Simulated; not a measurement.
# SrSIr3, a composed functional: a self-consistent calculation at fixed positions

Program: an electronic-structure code (development build), plane waves with its own PAW datasets. The cell is a crystal's, with a point defect. It was generated, and needn't be a real material.

## Input

Lengths are in Å, energies in eV and positions fractional. Keys for the starting density, mixing and convergence are left out.

```yaml
crystal:
  lattice:
    - [4.384838, -0.033096, -0.028915]
    - [-0.033096, 4.279326, 0.096485]
    - [-0.028915, 0.096485, 4.491965]
  atoms:
    - { symbol: Sr, position: [0.470696, 0.482114, 0.504191] }
    - { symbol: S, position: [0.032074, 0.995612, 0.982061] }
    - { symbol: Ir, position: [0.525697, 0.022124, 0.964638], spin: 1.0 }
    - { symbol: Ir, position: [0.029674, 0.492629, 0.00977], spin: 1.0 }
    - { symbol: Ir, position: [0.980065, 0.984073, 0.515464], spin: 1.0 }
kpoints:
  mp_grid: { grid: [4, 4, 4], shift: [0, 0, 0] }
magnetization:
  spin_polarized: true
scf:
  occupations: { method: gaussian, width: 0.1092 }
hamiltonian:
  pseudopotentials: { kind: paw }
  xc:
    exchange: pbe
    correlation: pbe
    exx: [{ coeff: 0.236, omega: 0.599 }, { coeff: 0.108 }]
basis:
  ecutwfc: 420
```

## Result

- Free energy: -40254.3117 eV per cell, -8050.8623 eV per atom (its zero depends on the PAW datasets)
- Energy extrapolated to zero smearing: -40254.3101 eV per cell
- Valence electrons: 67
- k-points at the start of the run: 36
- Spin: collinear
- Total spin moment of the cell: about 0.6 μB

Electrons near each atom are the smooth valence density's integral over a sphere (radii in Å: Sr 1.40, S 1.32, Ir 1.40). The spheres may overlap, only waves up to 11 Å⁻¹ are summed, and the values aren't ionic charges. The spin moments are the program's own, from other spheres that don't overlap.

| Atom | Electrons | Spin moment, μB |
|---|---|---|
| Sr 1 | 8.28 | 0.00 |
| S 2 | 7.00 | 0.05 |
| Ir 3 | 16.30 | 0.16 |
| Ir 4 | 16.38 | 0.27 |
| Ir 5 | 16.26 | 0.02 |

Long-wave Fourier components of the smooth valence density, as its integral over the cell times exp(-iG·r), in electrons:

| h k l | d, Å | Re | Im |
|---|---|---|---|
| 0 0 1 | 4.488 | 10.1 | 4.07 |
| 1 0 0 | 4.384 | 10.2 | -0.70 |
| 0 1 0 | 4.276 | 10.0 | -1.74 |
| 0 1 1 | 3.166 | -2.94 | 1.86 |
| 1 0 -1 | 3.156 | -2.21 | 0.44 |
| 1 0 1 | 3.117 | -3.28 | -2.93 |
| 1 -1 0 | 3.084 | -2.67 | 2.59 |
| 1 1 0 | 3.039 | -2.84 | 7.61 |
| 0 1 -1 | 3.030 | -3.39 | -6.26 |
| 1 -1 -1 | 2.591 | -27.0 | 1.40 |
| 1 1 1 | 2.543 | -26.3 | 0.19 |
| 1 -1 1 | 2.495 | -25.5 | 0.99 |
| 1 1 -1 | 2.490 | -24.4 | 0.43 |
| 0 0 2 | 2.244 | 24.2 | 0.85 |

This state isn't known to be the ground state.
